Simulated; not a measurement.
# Hf2Si2N8, a composed functional: a self-consistent calculation at fixed positions

Program: an electronic-structure code (development build), plane waves with its own PAW datasets. The cell is a known structure type with other elements put in, at an estimated volume. It was generated, and needn't be a real material.

## Input

Lengths are in Å, energies in eV and positions fractional. Keys for the starting density, mixing and convergence are left out.

```yaml
crystal:
  lattice:
    - [-3.384518, 3.384518, 3.070758]
    - [3.384518, -3.384518, 3.070758]
    - [3.384518, 3.384518, -3.070758]
  atoms:
    - { symbol: Hf, position: [0.875, 0.125, 0.75] }
    - { symbol: Hf, position: [0.125, 0.875, 0.25] }
    - { symbol: Si, position: [0.375, 0.625, 0.75] }
    - { symbol: Si, position: [0.625, 0.375, 0.25] }
    - { symbol: "N", position: [0.2603, 0.1948, 0.0655] }
    - { symbol: "N", position: [0.1948, 0.6293, 0.9345] }
    - { symbol: "N", position: [0.6293, 0.1948, 0.4345] }
    - { symbol: "N", position: [0.1948, 0.2603, 0.5655] }
    - { symbol: "N", position: [0.7397, 0.8052, 0.9345] }
    - { symbol: "N", position: [0.8052, 0.7397, 0.4345] }
    - { symbol: "N", position: [0.3707, 0.8052, 0.5655] }
    - { symbol: "N", position: [0.8052, 0.3707, 0.0655] }
kpoints:
  mp_grid: { grid: [4, 4, 4], shift: [0.5, 0.5, 0.5] }
magnetization:
  spin_polarized: false
scf:
  occupations: { method: fermi_dirac, width: 0.1069 }
  lower_state_search: "off"
hamiltonian:
  pseudopotentials: { kind: paw }
  xc: { exchange: { slater: 0.43, b88: 0.57 }, correlation: pbe }
basis:
  ecutwfc: 420
```

## Result

- Free energy: -35457.7977 eV per cell, -2954.8165 eV per atom (its zero depends on the PAW datasets)
- Energy extrapolated to zero smearing: -35457.5873 eV per cell
- Valence electrons: 100
- k-points at the start of the run: 11
- Spin: not polarised

Electrons near each atom are the smooth valence density's integral over a sphere (radii in Å: Hf 1.40, Si 1.40, N 1.02). The spheres may overlap, only waves up to 11 Å⁻¹ are summed, and the values aren't ionic charges.

| Atom | Electrons |
|---|---|
| Hf 1 | 24.27 |
| Hf 2 | 24.27 |
| Si 3 | 6.50 |
| Si 4 | 6.50 |
| N 5 | 4.85 |
| N 6 | 4.85 |
| N 7 | 4.85 |
| N 8 | 4.85 |
| N 9 | 4.85 |
| N 10 | 4.85 |
| N 11 | 4.85 |
| N 12 | 4.85 |

Long-wave Fourier components of the smooth valence density, as its integral over the cell times exp(-iG·r), in electrons:

| h k l | d, Å | Re | Im |
|---|---|---|---|
| 0 1 0 | 4.548 | 26.4 | 0.00 |
| 0 1 -1 | 4.548 | -26.4 | 0.00 |
| 1 0 0 | 4.548 | 26.4 | 0.00 |
| 1 0 -1 | 4.548 | 26.4 | 0.00 |
| 1 -1 -1 | 3.385 | 44.7 | 0.00 |
| 1 -1 1 | 3.385 | -44.7 | 0.00 |
| 0 1 1 | 2.715 | 14.3 | 0.00 |
| 0 1 -2 | 2.715 | -14.3 | 0.00 |
| 1 0 1 | 2.715 | -14.3 | 0.00 |
| 1 0 -2 | 2.715 | -14.3 | 0.00 |
| 1 -2 0 | 2.715 | -14.3 | 0.00 |
| 1 -2 1 | 2.715 | -14.3 | 0.00 |
| 2 -1 0 | 2.715 | -14.3 | 0.00 |
| 2 -1 -1 | 2.715 | 14.3 | 0.00 |

This state isn't known to be the ground state.
